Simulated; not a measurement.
# Yb2N2, LDA +U: a self-consistent calculation at fixed positions

Program: an electronic-structure code (development build), plane waves with its own PAW datasets. The cell is a known structure type with other elements put in, at an estimated volume. It was generated, and needn't be a real material.

## Input

Lengths are in Å, energies in eV and positions fractional. Keys for the starting density, mixing and convergence are left out.

```yaml
crystal:
  lattice:
    - [2.38751947, 2.38751947, 0.0]
    - [-2.38751947, 2.38751947, 0.0]
    - [0.0, 0.0, 4.77503895]
  atoms:
    - { symbol: Yb, position: [0.0, 0.0, 0.0], spin: 1.0 }
    - { symbol: Yb, position: [0.5, 0.5, 0.5], spin: 1.0 }
    - { symbol: "N", position: [0.0, 0.0, 0.5] }
    - { symbol: "N", position: [0.5, 0.5, 0.0] }
kpoints:
  mp_grid: { grid: [5, 5, 4], shift: [0.0, 0.0, 0.0] }
magnetization:
  spin_polarized: true
scf:
  occupations: { method: fermi_dirac }
hamiltonian:
  pseudopotentials: { kind: paw }
  xc: lda
  hubbard:
    projectors: all-electron-ortho-atomic
    sites: [{ species: Yb, l: f, u_eff: 4.21 }]
basis:
  ecutwfc: 420
```

## Result

- Free energy: -27873.2206 eV per cell, -6968.3052 eV per atom (its zero depends on the PAW datasets)
- Energy extrapolated to zero smearing: -27873.1811 eV per cell
- Valence electrons: 58
- k-points at the start of the run: 51 (the crystal's symmetry wasn't imposed)
- Spin: collinear
- Total spin moment of the cell: about 1.8 μB

Electrons near each atom are the smooth valence density's integral over a sphere (radii in Å: Yb 1.40, N 1.02). The spheres may overlap, only waves up to 11 Å⁻¹ are summed, and the values aren't ionic charges. The spin moments are the program's own, from other spheres that don't overlap.

| Atom | Electrons | Spin moment, μB |
|---|---|---|
| Yb 1 | 22.22 | 0.82 |
| Yb 2 | 22.22 | 0.82 |
| N 3 | 4.83 | 0.04 |
| N 4 | 4.83 | 0.04 |

Long-wave Fourier components of the smooth valence density, as its integral over the cell times exp(-iG·r), in electrons:

| h k l | d, Å | Re | Im |
|---|---|---|---|
| 0 1 1 | 2.757 | 24.5 | 0.00 |
| 0 1 -1 | 2.757 | 24.5 | 0.00 |
| 1 0 1 | 2.757 | 24.5 | 0.00 |
| 1 0 -1 | 2.757 | 24.5 | 0.00 |
| 0 0 2 | 2.388 | 33.3 | 0.00 |
| 1 1 0 | 2.388 | 33.3 | 0.00 |
| 1 -1 0 | 2.388 | 33.3 | 0.00 |
| 1 1 2 | 1.688 | 21.7 | 0.00 |
| 1 1 -2 | 1.688 | 21.7 | 0.00 |
| 1 -1 2 | 1.688 | 21.7 | 0.00 |
| 1 -1 -2 | 1.688 | 21.7 | 0.00 |
| 0 2 0 | 1.688 | 21.7 | 0.00 |
| 2 0 0 | 1.688 | 21.7 | 0.00 |
| 2 0 1 | 1.592 | -0.03 | 0.00 |

This state isn't known to be the ground state.
